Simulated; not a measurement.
# S, r2SCAN: a self-consistent calculation at fixed positions

Program: an electronic-structure code (development build), plane waves with its own PAW datasets. The system is an isolated atom, molecule or cluster in a periodic box.

## Input

Lengths are in Å, energies in eV and positions fractional. Keys for the starting density, mixing and convergence are left out.

```yaml
crystal:
  lattice:
    - [8.981042, 0.0, 0.0]
    - [0.0, 8.424634, 0.0]
    - [0.0, 0.0, 11.355714]
  atoms:
    - { symbol: S, position: [0.213391, 0.555085, 0.418099] }
kpoints:
  mp_grid: { grid: [1, 1, 1], shift: [0.0, 0.0, 0.0] }
magnetization:
  spin_polarized: false
scf:
  occupations: { method: fermi_dirac }
  lower_state_search: "off"
hamiltonian:
  pseudopotentials: { kind: paw }
  xc: r2scan
basis:
  ecutwfc: 500
```

## Result

- Free energy: -901.7064 eV per cell, -901.7064 eV per atom (its zero depends on the PAW datasets)
- Energy extrapolated to zero smearing: -901.5154 eV per cell
- Valence electrons: 6
- k-points at the start of the run: 1
- Spin: not polarised

Electrons near each atom are the smooth valence density's integral over a sphere (radii in Å: S 1.32). The spheres may overlap, only waves up to 11 Å⁻¹ are summed, and the values aren't ionic charges.

| Atom | Electrons |
|---|---|
| S 1 | 4.69 |

Long-wave Fourier components of the smooth valence density, as its integral over the cell times exp(-iG·r), in electrons:

| h k l | d, Å | Re | Im |
|---|---|---|---|
| 0 0 1 | 11.356 | -4.90 | -2.77 |
| 1 0 0 | 8.981 | 1.23 | -5.27 |
| 0 1 0 | 8.425 | -5.02 | 1.81 |
| 1 0 1 | 7.044 | -3.44 | 3.74 |
| 1 0 -1 | 7.044 | 1.43 | 4.87 |
| 0 1 1 | 6.766 | 4.94 | 0.84 |
| 0 1 -1 | 6.766 | 3.27 | -3.80 |
| 1 1 0 | 6.144 | 0.56 | 4.79 |
| 1 -1 0 | 6.144 | -2.63 | 4.05 |
| 0 0 2 | 5.678 | 2.40 | 3.99 |
| 1 1 1 | 5.404 | 1.76 | -4.18 |
| 1 1 -1 | 5.404 | -2.67 | -3.66 |
| 1 -1 1 | 5.404 | 4.02 | -2.09 |
| 1 -1 -1 | 5.404 | 0.28 | -4.52 |

This state isn't known to be the ground state.
